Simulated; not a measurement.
# Ag3Ca3As3, PBE: a self-consistent calculation at fixed positions

Program: an electronic-structure code (development build), plane waves with its own PAW datasets. The cell is strained, with displaced atoms. It was generated, and needn't be a real material.

## Input

Lengths are in Å, energies in eV and positions fractional. Keys for the starting density, mixing and convergence are left out.

```yaml
crystal:
  lattice:
    - [7.197995, -0.013159, 0.036763]
    - [-3.610394, 6.119252, -0.024204]
    - [0.021791, -0.003985, 4.344799]
  atoms:
    - { symbol: Ag, position: [0.267041, 0.042785, 0.031666] }
    - { symbol: Ag, position: [0.734301, 0.785006, 0.998388] }
    - { symbol: Ag, position: [0.036972, 0.266071, 0.964818] }
    - { symbol: Ca, position: [0.627462, 0.045254, 0.540264] }
    - { symbol: Ca, position: [0.409366, 0.403627, 0.534242] }
    - { symbol: Ca, position: [0.99915, 0.592648, 0.519421] }
    - { symbol: As, position: [0.343106, 0.686923, 0.006079] }
    - { symbol: As, position: [0.688672, 0.344187, 0.010385] }
    - { symbol: As, position: [0.976621, 0.953149, 0.501262] }
kpoints:
  mp_grid: { grid: [3, 3, 4], shift: [0.0, 0.0, 0.0] }
magnetization:
  spin_polarized: false
scf:
  occupations: { method: fermi_dirac }
  lower_state_search: "off"
hamiltonian:
  pseudopotentials: { kind: paw }
  xc: pbe
basis:
  ecutwfc: 420
```

## Result

- Free energy: -42796.7982 eV per cell, -4755.1998 eV per atom (its zero depends on the PAW datasets)
- Energy extrapolated to zero smearing: -42796.7941 eV per cell
- Valence electrons: 132
- k-points at the start of the run: 19
- Spin: not polarised

Electrons near each atom are the smooth valence density's integral over a sphere (radii in Å: Ag 1.40, Ca 1.40, As 1.40). The spheres may overlap, only waves up to 11 Å⁻¹ are summed, and the values aren't ionic charges.

| Atom | Electrons |
|---|---|
| Ag 1 | 18.09 |
| Ag 2 | 18.17 |
| Ag 3 | 18.10 |
| Ca 4 | 8.53 |
| Ca 5 | 8.47 |
| Ca 6 | 8.57 |
| As 7 | 14.14 |
| As 8 | 14.17 |
| As 9 | 14.18 |

Long-wave Fourier components of the smooth valence density, as the integral over the cell of the density times exp(-iG·r), in electrons:

| h k l | d, Å | Re | Im |
|---|---|---|---|
| 1 -1 0 | 6.213 | 13.6 | 2.68 |
| 1 0 0 | 6.193 | 9.43 | 0.86 |
| 0 1 0 | 6.113 | 12.8 | -2.17 |
| 0 0 1 | 4.345 | 36.7 | 3.59 |
| 2 -1 0 | 3.599 | 9.45 | 9.94 |
| 1 -1 1 | 3.577 | -8.15 | 6.93 |
| 1 0 1 | 3.570 | -10.1 | -2.19 |
| 1 -2 0 | 3.552 | 22.5 | -15.8 |
| 0 1 -1 | 3.544 | -4.57 | -1.51 |
| 1 -1 -1 | 3.544 | 4.67 | 6.61 |
| 1 0 -1 | 3.544 | -5.49 | -6.98 |
| 1 1 0 | 3.541 | 2.46 | -9.23 |
| 0 1 1 | 3.538 | 0.93 | -6.59 |
| 2 -2 0 | 3.106 | -1.48 | 3.97 |

This state isn't known to be the ground state.
